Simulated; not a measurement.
# Bi2BaMg2, r2SCAN: a self-consistent calculation at fixed positions

Program: an electronic-structure code (development build), plane waves with its own PAW datasets. The cell is a crystal's, with a point defect. It was generated, and needn't be a real material.

## Input

Lengths are in Å, energies in eV and positions fractional. Keys for the starting density, mixing and convergence are left out.

```yaml
crystal:
  lattice:
    - [2.530495, 4.264553, -0.178993]
    - [-2.299165, 4.130994, -0.055749]
    - [-0.208449, -0.229228, 8.196569]
  atoms:
    - { symbol: Bi, position: [0.362967, 0.330916, 0.277507] }
    - { symbol: Ba, position: [0.665489, 0.651383, 0.751575] }
    - { symbol: Mg, position: [0.328192, 0.346947, 0.632048] }
    - { symbol: Mg, position: [0.697769, 0.62763, 0.384665] }
    - { symbol: Bi, position: [0.017194, 0.000499, 0.987345] }
kpoints:
  mp_grid: { grid: [4, 5, 3], shift: [0.5, 0.5, 0.0] }
magnetization:
  spin_polarized: false
scf:
  occupations: { method: fermi_dirac, width: 0.0112 }
  lower_state_search: "off"
hamiltonian:
  pseudopotentials: { kind: paw }
  xc: r2scan
basis:
  ecutwfc: 500
```

## Result

- Free energy: -34637.4676 eV per cell, -6927.4935 eV per atom (its zero depends on the PAW datasets)
- Energy extrapolated to zero smearing: -34637.4670 eV per cell
- Valence electrons: 60
- k-points at the start of the run: 30
- Spin: not polarised

Electrons near each atom are the smooth valence density's integral over a sphere (radii in Å: Bi 1.40, Ba 1.40, Mg 1.40). The spheres may overlap, only waves up to 11 Å⁻¹ are summed, and the values aren't ionic charges.

| Atom | Electrons |
|---|---|
| Bi 1 | 12.87 |
| Ba 2 | 7.52 |
| Mg 3 | 8.96 |
| Mg 4 | 8.90 |
| Bi 5 | 12.84 |

Long-wave Fourier components of the smooth valence density, as the integral over the cell of the density times exp(-iG·r), in electrons:

| h k l | d, Å | Re | Im |
|---|---|---|---|
| 0 0 1 | 8.180 | -1.94 | -3.19 |
| 1 0 0 | 4.277 | -5.54 | -3.98 |
| 1 1 0 | 4.188 | -2.62 | 3.86 |
| 0 0 2 | 4.090 | -4.44 | 5.46 |
| 0 1 0 | 4.085 | -7.75 | -5.64 |
| 1 0 -1 | 3.905 | 17.2 | -4.28 |
| 1 1 -1 | 3.812 | 11.4 | -4.16 |
| 1 0 1 | 3.685 | 13.5 | 2.94 |
| 0 1 1 | 3.677 | 13.6 | 4.54 |
| 1 1 1 | 3.649 | 18.5 | -0.28 |
| 0 1 -1 | 3.633 | 20.7 | -1.40 |
| 1 0 -2 | 3.066 | 25.4 | 2.68 |
| 1 1 -2 | 3.008 | 1.40 | -6.35 |
| 0 1 2 | 2.912 | 4.17 | 3.77 |

This state isn't known to be the ground state.
